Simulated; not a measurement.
# Br4Be2, PBE: a self-consistent calculation at fixed positions

Program: an electronic-structure code (development build), plane waves with its own PAW datasets. The cell is disordered. It was generated, and needn't be a real material.

## Input

Lengths are in Å, energies in eV and positions fractional. Keys for the starting density, mixing and convergence are left out.

```yaml
crystal:
  lattice:
    - [6.692572, 0.590502, -0.982849]
    - [0.304055, 5.407977, -0.114738]
    - [0.199556, 0.060525, 4.730206]
  atoms:
    - { symbol: Br, position: [0.418048, 0.169714, 0.872391] }
    - { symbol: Br, position: [0.180407, 0.713777, 0.842506] }
    - { symbol: Br, position: [0.686988, 0.67542, 0.780517] }
    - { symbol: Br, position: [0.977278, 0.229278, 0.071315] }
    - { symbol: Be, position: [0.924869, 0.744162, 0.314287] }
    - { symbol: Be, position: [0.400198, 0.492283, 0.366329] }
kpoints:
  mp_grid: { grid: [3, 4, 4], shift: [0.5, 0.5, 0.0] }
magnetization:
  spin_polarized: false
scf:
  occupations: { method: fermi_dirac }
  lower_state_search: "off"
hamiltonian:
  pseudopotentials: { kind: paw }
  xc: pbe
basis:
  ecutwfc: 420
```

## Result

- Free energy: -11315.0076 eV per cell, -1885.8346 eV per atom (its zero depends on the PAW datasets)
- Energy extrapolated to zero smearing: -11314.9580 eV per cell
- Valence electrons: 32
- k-points at the start of the run: 24
- Spin: not polarised

Electrons near each atom are the smooth valence density's integral over a sphere (radii in Å: Br 1.40, Be 1.31). The spheres may overlap, only waves up to 11 Å⁻¹ are summed, and the values aren't ionic charges.

| Atom | Electrons |
|---|---|
| Br 1 | 5.94 |
| Br 2 | 5.96 |
| Br 3 | 5.94 |
| Br 4 | 5.91 |
| Be 5 | 0.88 |
| Be 6 | 0.88 |

Long-wave Fourier components of the smooth valence density, as its integral over the cell times exp(-iG·r), in electrons:

| h k l | d, Å | Re | Im |
|---|---|---|---|
| 1 0 0 | 6.683 | 1.08 | -2.13 |
| 0 1 0 | 5.360 | -1.41 | 0.82 |
| 0 0 1 | 4.710 | 10.5 | 8.89 |
| 1 1 0 | 4.514 | -1.84 | -1.49 |
| 1 0 -1 | 4.050 | 0.90 | 2.72 |
| 1 -1 0 | 3.913 | 0.83 | -1.38 |
| 1 0 1 | 3.677 | 2.75 | -6.33 |
| 0 1 1 | 3.554 | -3.85 | -4.08 |
| 0 1 -1 | 3.523 | 6.29 | -2.23 |
| 1 1 -1 | 3.364 | 1.16 | 1.18 |
| 2 0 0 | 3.341 | 0.82 | -0.41 |
| 1 1 1 | 3.163 | -1.55 | -3.37 |
| 1 -1 -1 | 3.113 | -5.41 | -0.05 |
| 2 1 0 | 3.041 | 9.03 | -5.09 |

This state isn't known to be the ground state.
